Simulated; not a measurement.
# Sm2Ge4, a composed functional: a self-consistent calculation at fixed positions

Program: an electronic-structure code (development build), plane waves with its own PAW datasets. The cell is a known structure type with other elements put in, at an estimated volume. It was generated, and needn't be a real material.

## Input

Lengths are in Å, energies in eV and positions fractional. Keys for the starting density, mixing and convergence are left out.

```yaml
crystal:
  lattice:
    - [4.04503315, 0.0, 0.0]
    - [2.02251657, -7.95351418, 0.0]
    - [0.0, 0.0, -4.0072905]
  atoms:
    - { symbol: Sm, position: [0.106, 0.788, 0.75] }
    - { symbol: Sm, position: [0.894, 0.212, 0.25] }
    - { symbol: Ge, position: [0.75, 0.5, 0.75] }
    - { symbol: Ge, position: [0.25, 0.5, 0.25] }
    - { symbol: Ge, position: [0.441, 0.118, 0.75] }
    - { symbol: Ge, position: [0.559, 0.882, 0.25] }
kpoints:
  mp_grid: { grid: [5, 3, 5], shift: [0.0, 0.5, 0.5] }
magnetization:
  spin_polarized: false
scf:
  occupations: { method: fermi_dirac }
  lower_state_search: "off"
hamiltonian:
  pseudopotentials: { kind: paw }
  xc: { exchange: rpbe, correlation: pbe }
basis:
  ecutwfc: 420
```

## Result

- Free energy: -33706.9258 eV per cell, -5617.8210 eV per atom (its zero depends on the PAW datasets)
- Energy extrapolated to zero smearing: -33706.2184 eV per cell
- Valence electrons: 88
- k-points at the start of the run: 24
- Spin: not polarised

Electrons near each atom are the smooth valence density's integral over a sphere (radii in Å: Sm 1.40, Ge 1.40). The spheres may overlap, only waves up to 11 Å⁻¹ are summed, and the values aren't ionic charges.

| Atom | Electrons |
|---|---|
| Sm 1 | 13.73 |
| Sm 2 | 13.73 |
| Ge 3 | 12.79 |
| Ge 4 | 12.79 |
| Ge 5 | 12.92 |
| Ge 6 | 12.92 |

Long-wave Fourier components of the smooth valence density, as the integral over the cell of the density times exp(-iG·r), in electrons:

| h k l | d, Å | Re | Im |
|---|---|---|---|
| 0 1 0 | 7.954 | -0.08 | 0.00 |
| 0 2 0 | 3.977 | 4.65 | 0.00 |
| 1 0 0 | 3.920 | -3.59 | 0.00 |
| 1 1 0 | 3.920 | -3.59 | 0.00 |
| 0 1 1 | 3.579 | -5.20 | 0.00 |
| 0 1 -1 | 3.579 | 5.20 | 0.00 |
| 1 2 0 | 3.216 | -16.5 | 0.00 |
| 1 -1 0 | 3.216 | -16.5 | 0.00 |
| 0 2 1 | 2.823 | 11.2 | 0.00 |
| 0 2 -1 | 2.823 | -11.2 | 0.00 |
| 1 0 1 | 2.802 | -1.95 | 0.00 |
| 1 0 -1 | 2.802 | 1.95 | 0.00 |
| 1 1 1 | 2.802 | 1.95 | 0.00 |
| 1 1 -1 | 2.802 | -1.95 | 0.00 |

This state isn't known to be the ground state. Spin polarisation was switched off, and a magnetic state may lie much lower.
